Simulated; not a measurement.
# F4Cu4O4H4, r2SCAN: a self-consistent calculation at fixed positions

Program: an electronic-structure code (development build), plane waves with its own PAW datasets. The cell comes from a database entry, at a slightly scaled volume.

## Input

Lengths are in Å, energies in eV and positions fractional. Keys for the starting density, mixing and convergence are left out.

```yaml
crystal:
  lattice:
    - [5.302573, 0.0, 0.0]
    - [0.0, 6.377891, 0.0]
    - [-1.974996, 0.0, 4.675477]
  atoms:
    - { symbol: F, position: [0.3721, 0.38357, 0.7381] }
    - { symbol: F, position: [0.1279, 0.88357, 0.2619] }
    - { symbol: F, position: [0.6279, 0.61643, 0.2619] }
    - { symbol: F, position: [0.8721, 0.11643, 0.7381] }
    - { symbol: Cu, position: [0.25725, 0.1225, 0.99112] }
    - { symbol: Cu, position: [0.24275, 0.6225, 0.00888] }
    - { symbol: Cu, position: [0.74275, 0.8775, 0.00888] }
    - { symbol: Cu, position: [0.75725, 0.3775, 0.99112] }
    - { symbol: O, position: [0.1611, 0.36452, 0.1783] }
    - { symbol: O, position: [0.3389, 0.86452, 0.8217] }
    - { symbol: O, position: [0.8389, 0.63548, 0.8217] }
    - { symbol: O, position: [0.6611, 0.13548, 0.1783] }
    - { symbol: H, position: [0.208722, 0.370302, 0.383113] }
    - { symbol: H, position: [0.291278, 0.870302, 0.616887] }
    - { symbol: H, position: [0.791278, 0.629698, 0.616887] }
    - { symbol: H, position: [0.708722, 0.129698, 0.383113] }
kpoints:
  mp_grid: { grid: [4, 3, 4], shift: [0.5, 0.0, 0.0] }
magnetization:
  spin_polarized: false
scf:
  occupations: { method: cold, width: 0.134 }
  lower_state_search: "off"
hamiltonian:
  pseudopotentials: { kind: paw }
  xc: r2scan
basis:
  ecutwfc: 500
```

## Result

- Free energy: -32099.1464 eV per cell, -2006.1967 eV per atom (its zero depends on the PAW datasets)
- Energy extrapolated to zero smearing: -32099.1456 eV per cell
- Valence electrons: 132
- k-points at the start of the run: 16
- Spin: not polarised

Electrons near each atom are the smooth valence density's integral over a sphere (radii in Å: F 0.96, Cu 1.40, O 0.95, H 0.66). The spheres may overlap, only waves up to 11 Å⁻¹ are summed, and the values aren't ionic charges.

| Atom | Electrons |
|---|---|
| F 1 | 6.72 |
| F 2 | 6.72 |
| F 3 | 6.72 |
| F 4 | 6.72 |
| Cu 5 | 18.88 |
| Cu 6 | 18.88 |
| Cu 7 | 18.88 |
| Cu 8 | 18.88 |
| O 9 | 5.89 |
| O 10 | 5.89 |
| O 11 | 5.89 |
| O 12 | 5.89 |
| H 13 | 1.04 |
| H 14 | 1.04 |
| H 15 | 1.04 |
| H 16 | 1.04 |

Long-wave Fourier components of the smooth valence density, as its integral over the cell times exp(-iG·r), in electrons:

| h k l | d, Å | Re | Im |
|---|---|---|---|
| 0 0 1 | 4.676 | 71.9 | 0.00 |
| 1 1 0 | 3.878 | 3.06 | 0.00 |
| 1 -1 0 | 3.878 | 3.06 | 0.00 |
| 0 1 1 | 3.771 | 3.78 | 0.00 |
| 0 1 -1 | 3.771 | -3.78 | 0.00 |
| 1 1 -1 | 3.577 | -6.35 | 0.00 |
| 1 -1 -1 | 3.577 | -6.35 | 0.00 |
| 0 2 0 | 3.189 | 1.74 | 0.00 |
| 1 2 0 | 2.670 | -24.5 | 0.00 |
| 1 -2 0 | 2.670 | 24.5 | 0.00 |
| 0 2 1 | 2.635 | 0.70 | 0.00 |
| 0 2 -1 | 2.635 | 0.70 | 0.00 |
| 2 0 -1 | 2.624 | -21.7 | 0.00 |
| 1 1 1 | 2.614 | -4.67 | 0.00 |

This state isn't known to be the ground state.
